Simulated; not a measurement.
# N2H2Li2, PBE: a self-consistent calculation at fixed positions

Program: an electronic-structure code (development build), plane waves with its own PAW datasets. The cell is a known structure type with other elements put in, at an estimated volume. It was generated, and needn't be a real material.

## Input

Lengths are in Å, energies in eV and positions fractional. Keys for the starting density, mixing and convergence are left out.

```yaml
crystal:
  lattice:
    - [3.615899, 0.0, 0.0]
    - [0.0, 3.615899, 0.0]
    - [0.0, 0.0, 4.419433]
  atoms:
    - { symbol: "N", position: [0.0, 0.5, 0.1941] }
    - { symbol: "N", position: [0.5, 0.0, 0.8059] }
    - { symbol: H, position: [0.0, 0.5, 0.4072] }
    - { symbol: H, position: [0.5, 0.0, 0.5928] }
    - { symbol: Li, position: [0.0, 0.0, 0.0] }
    - { symbol: Li, position: [0.5, 0.5, 0.0] }
kpoints:
  mp_grid: { grid: [5, 5, 4], shift: [0.5, 0.5, 0.0] }
magnetization:
  spin_polarized: false
scf:
  occupations: { method: fermi_dirac, width: 0.1382 }
  lower_state_search: "off"
hamiltonian:
  pseudopotentials: { kind: paw }
  xc: pbe
basis:
  ecutwfc: 420
```

## Result

- Free energy: -1207.6613 eV per cell, -201.2769 eV per atom (its zero depends on the PAW datasets)
- Energy extrapolated to zero smearing: -1207.5302 eV per cell
- Valence electrons: 18
- k-points at the start of the run: 18
- Spin: not polarised

Electrons near each atom are the smooth valence density's integral over a sphere (radii in Å: N 1.02, H 0.66, Li 1.40). The spheres may overlap, only waves up to 11 Å⁻¹ are summed, and the values aren't ionic charges.

| Atom | Electrons |
|---|---|
| N 1 | 4.93 |
| N 2 | 4.93 |
| H 3 | 1.12 |
| H 4 | 1.12 |
| Li 5 | 3.64 |
| Li 6 | 3.64 |

Long-wave Fourier components of the smooth valence density, as its integral over the cell times exp(-iG·r), in electrons:

| h k l | d, Å | Re | Im |
|---|---|---|---|
| 0 0 1 | 4.419 | 6.40 | 0.00 |
| 0 1 1 | 2.799 | 0.00 | 6.71 |
| 0 1 -1 | 2.799 | 0.00 | -6.71 |
| 1 0 1 | 2.799 | 0.00 | -6.71 |
| 1 0 -1 | 2.799 | 0.00 | 6.71 |
| 1 1 0 | 2.557 | -3.43 | 0.00 |
| 1 -1 0 | 2.557 | -3.43 | 0.00 |
| 1 1 1 | 2.213 | 2.20 | 0.00 |
| 1 1 -1 | 2.213 | 2.20 | 0.00 |
| 1 -1 1 | 2.213 | 2.20 | 0.00 |
| 1 -1 -1 | 2.213 | 2.20 | 0.00 |
| 0 0 2 | 2.210 | 0.03 | 0.00 |
| 0 1 2 | 1.885 | 0.00 | 1.68 |
| 0 1 -2 | 1.885 | 0.00 | -1.68 |

This state isn't known to be the ground state.
